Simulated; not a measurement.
# C2NH5, r2SCAN: a self-consistent calculation at fixed positions

Program: an electronic-structure code (development build), plane waves with its own PAW datasets. The system is an isolated atom, molecule or cluster in a periodic box.

## Input

Lengths are in Å, energies in eV and positions fractional. Keys for the starting density, mixing and convergence are left out.

```yaml
crystal:
  lattice:
    - [13.221763, 0.0, 0.0]
    - [0.0, 13.978132, 0.0]
    - [0.0, 0.0, 12.634438]
  atoms:
    - { symbol: C, position: [0.454352399, 0.45196589, 0.448198069] }
    - { symbol: C, position: [0.544635592, 0.475711135, 0.506325843] }
    - { symbol: "N", position: [0.557122168, 0.571128425, 0.548100787] }
    - { symbol: H, position: [0.447656678, 0.381368642, 0.421927852] }
    - { symbol: H, position: [0.403185355, 0.507262282, 0.437139805] }
    - { symbol: H, position: [0.596814645, 0.424214076, 0.518864799] }
    - { symbol: H, position: [0.555738725, 0.618631358, 0.479127404] }
    - { symbol: H, position: [0.487239867, 0.590589944, 0.578072148] }
kpoints:
  mp_grid: { grid: [1, 1, 1], shift: [0.0, 0.0, 0.0] }
magnetization:
  spin_polarized: false
scf:
  occupations: { method: fermi_dirac }
  lower_state_search: "off"
hamiltonian:
  pseudopotentials: { kind: paw }
  xc: r2scan
basis:
  ecutwfc: 500
```

## Result

- Free energy: -967.0545 eV per cell, -120.8818 eV per atom (its zero depends on the PAW datasets)
- Energy extrapolated to zero smearing: -967.0545 eV per cell
- Valence electrons: 18
- k-points at the start of the run: 1
- Spin: not polarised

Electrons near each atom are the smooth valence density's integral over a sphere (radii in Å: C 1.06, N 1.02, H 0.66). The spheres may overlap, only waves up to 11 Å⁻¹ are summed, and the values aren't ionic charges.

| Atom | Electrons |
|---|---|
| C 1 | 4.49 |
| C 2 | 4.58 |
| N 3 | 5.40 |
| H 4 | 0.93 |
| H 5 | 0.94 |
| H 6 | 0.99 |
| H 7 | 0.84 |
| H 8 | 0.94 |

Long-wave Fourier components of the smooth valence density, as its integral over the cell times exp(-iG·r), in electrons:

| h k l | d, Å | Re | Im |
|---|---|---|---|
| 0 1 0 | 13.978 | -16.2 | 0.47 |
| 1 0 0 | 13.222 | -16.4 | 1.73 |
| 0 0 1 | 12.634 | -16.7 | 0.06 |
| 1 1 0 | 9.605 | 13.7 | -1.95 |
| 1 -1 0 | 9.605 | 15.8 | -1.05 |
| 0 1 1 | 9.373 | 13.6 | -0.46 |
| 0 1 -1 | 9.373 | 16.4 | -0.43 |
| 1 0 1 | 9.134 | 14.0 | -1.77 |
| 1 0 -1 | 9.134 | 16.6 | -1.65 |
| 1 1 1 | 7.646 | -10.3 | 1.93 |
| 1 1 -1 | 7.646 | -15.2 | 1.90 |
| 1 -1 1 | 7.646 | -14.8 | 1.10 |
| 1 -1 -1 | 7.646 | -14.6 | 1.03 |
| 0 2 0 | 6.989 | 11.4 | -0.60 |

This state isn't known to be the ground state.
